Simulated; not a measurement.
# Ba2Hg2Ge2Se8, r2SCAN: a self-consistent calculation at fixed positions

Program: an electronic-structure code (development build), plane waves with its own PAW datasets. The cell is strained, with displaced atoms. It was generated, and needn't be a real material.

## Input

Lengths are in Å, energies in eV and positions fractional. Keys for the starting density, mixing and convergence are left out.

```yaml
crystal:
  lattice:
    - [-10.874365, -0.386498, -0.151349]
    - [-0.144492, -5.270827, 3.264342]
    - [0.234383, 5.361378, 3.413795]
  atoms:
    - { symbol: Ba, position: [0.997884, 0.988411, 0.997475] }
    - { symbol: Ba, position: [0.505082, 0.99851, 0.994479] }
    - { symbol: Hg, position: [0.756601, 0.622298, 0.282159] }
    - { symbol: Hg, position: [0.252209, 0.267014, 0.599425] }
    - { symbol: Ge, position: [0.743435, 0.263348, 0.694141] }
    - { symbol: Ge, position: [0.251073, 0.6843, 0.248352] }
    - { symbol: Se, position: [0.408965, 0.933047, 0.459517] }
    - { symbol: Se, position: [0.593034, 0.470314, 0.922962] }
    - { symbol: Se, position: [0.082886, 0.940145, 0.474142] }
    - { symbol: Se, position: [0.915284, 0.457395, 0.916114] }
    - { symbol: Se, position: [0.751997, 0.890082, 0.690776] }
    - { symbol: Se, position: [0.2528, 0.675771, 0.889146] }
    - { symbol: Se, position: [0.752478, 0.185059, 0.310407] }
    - { symbol: Se, position: [0.24959, 0.289959, 0.199005] }
kpoints:
  mp_grid: { grid: [2, 3, 3], shift: [0.0, 0.5, 0.5] }
magnetization:
  spin_polarized: false
scf:
  occupations: { method: fermi_dirac }
  lower_state_search: "off"
hamiltonian:
  pseudopotentials: { kind: paw }
  xc: r2scan
basis:
  ecutwfc: 500
```

## Result

- Free energy: -92027.2793 eV per cell, -6573.3771 eV per atom (its zero depends on the PAW datasets)
- Energy extrapolated to zero smearing: -92027.2792 eV per cell
- Valence electrons: 216
- k-points at the start of the run: 10
- Spin: not polarised

Electrons near each atom are the smooth valence density's integral over a sphere (radii in Å: Ba 1.40, Hg 1.40, Ge 1.40, Se 1.40). The spheres may overlap, only waves up to 11 Å⁻¹ are summed, and the values aren't ionic charges.

| Atom | Electrons |
|---|---|
| Ba 1 | 7.38 |
| Ba 2 | 7.36 |
| Hg 3 | 18.63 |
| Hg 4 | 18.81 |
| Ge 5 | 13.43 |
| Ge 6 | 13.25 |
| Se 7 | 15.21 |
| Se 8 | 15.23 |
| Se 9 | 15.08 |
| Se 10 | 15.15 |
| Se 11 | 15.28 |
| Se 12 | 15.28 |
| Se 13 | 15.16 |
| Se 14 | 15.17 |

Long-wave Fourier components of the smooth valence density, as its integral over the cell times exp(-iG·r), in electrons:

| h k l | d, Å | Re | Im |
|---|---|---|---|
| 1 0 0 | 10.851 | 0.98 | 0.68 |
| 0 0 1 | 5.717 | -5.48 | -3.64 |
| 0 1 0 | 5.584 | -1.02 | -5.98 |
| 2 0 0 | 5.426 | -75.5 | 2.03 |
| 0 1 -1 | 5.305 | -51.2 | 6.08 |
| 1 0 -1 | 5.189 | 10.7 | 8.02 |
| 1 1 0 | 4.997 | 6.50 | -7.98 |
| 1 0 1 | 4.937 | -11.8 | 8.01 |
| 1 -1 0 | 4.934 | -5.89 | -7.58 |
| 1 1 -1 | 4.904 | 20.7 | -2.52 |
| 1 -1 1 | 4.638 | -20.9 | 0.71 |
| 2 0 -1 | 4.059 | 20.6 | -15.5 |
| 2 1 -1 | 3.934 | -2.25 | -2.40 |
| 2 1 0 | 3.922 | 20.0 | 12.5 |

This state isn't known to be the ground state.
